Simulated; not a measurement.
# Tl2CdGeBr4, r2SCAN with spin-orbit coupling: a self-consistent calculation at fixed positions

Program: an electronic-structure code (development build), plane waves with its own PAW datasets. The cell is a known structure type with other elements put in, then strained and with its atoms displaced. It was generated, and needn't be a real material.

## Input

Lengths are in Å, energies in eV and positions fractional. Keys for the starting density, mixing and convergence are left out.

```yaml
crystal:
  lattice:
    - [-4.246034, 4.261873, 3.599611]
    - [4.278136, -4.113011, 3.461322]
    - [4.215938, 4.082915, -3.423301]
  atoms:
    - { symbol: Tl, position: [0.506348, 0.002285, 0.499806] }
    - { symbol: Tl, position: [0.995019, 0.491794, 0.495335] }
    - { symbol: Cd, position: [0.49452, 0.504273, 0.98642] }
    - { symbol: Ge, position: [0.99787, 0.998583, 0.999249] }
    - { symbol: Br, position: [0.93991, 0.944847, 0.34182] }
    - { symbol: Br, position: [0.046452, 0.394243, 0.994706] }
    - { symbol: Br, position: [0.596206, 0.596625, 0.650439] }
    - { symbol: Br, position: [0.393031, 0.043232, 0.986989] }
kpoints:
  mp_grid: { grid: [3, 4, 3], shift: [0.5, 0.5, 0.0] }
magnetization:
  noncollinear: true
  spin_orbit: true
scf:
  occupations: { method: gaussian, width: 0.0199 }
hamiltonian:
  pseudopotentials: { kind: paw_fr }
  xc: r2scan
basis:
  ecutwfc: 500
```

## Result

- Free energy: -46571.9063 eV per cell, -5821.4883 eV per atom (its zero depends on the PAW datasets)
- Energy extrapolated to zero smearing: -46571.9055 eV per cell
- Valence electrons: 88
- k-points at the start of the run: 18
- Spin: spinor wavefunctions, with every site's spin moment under 0.01 μB

Electrons near each atom are the smooth valence density's integral over a sphere (radii in Å: Tl 1.40, Cd 1.40, Ge 1.40, Br 1.40). The spheres may overlap, only waves up to 11 Å⁻¹ are summed, and the values aren't ionic charges.

| Atom | Electrons |
|---|---|
| Tl 1 | 11.17 |
| Tl 2 | 11.17 |
| Cd 3 | 18.65 |
| Ge 4 | 12.59 |
| Br 5 | 6.11 |
| Br 6 | 6.10 |
| Br 7 | 6.10 |
| Br 8 | 6.07 |

Long-wave Fourier components of the smooth valence density, as its integral over the cell times exp(-iG·r), in electrons:

| h k l | d, Å | Re | Im |
|---|---|---|---|
| 1 -1 0 | 5.973 | 13.2 | 1.86 |
| 0 0 1 | 5.928 | 13.3 | 1.72 |
| 1 0 0 | 5.502 | -3.86 | 0.43 |
| 0 1 0 | 5.452 | -3.75 | 0.03 |
| 1 0 -1 | 5.403 | -4.04 | 0.71 |
| 0 1 -1 | 5.278 | -3.72 | 2.34 |
| 1 -1 -1 | 4.247 | 35.0 | -0.71 |
| 1 -1 1 | 4.170 | 35.2 | 1.83 |
| 1 1 -1 | 3.528 | 26.9 | -1.41 |
| 0 1 1 | 3.366 | -4.27 | -9.69 |
| 2 -1 0 | 3.362 | -5.18 | 8.29 |
| 2 -1 -1 | 3.358 | -4.76 | 10.2 |
| 1 0 1 | 3.357 | -3.98 | -12.4 |
| 1 -2 0 | 3.328 | -5.15 | -11.4 |

A later search on this cell and these settings reached a state 1.9 meV per atom lower, so the state above isn't the ground state.
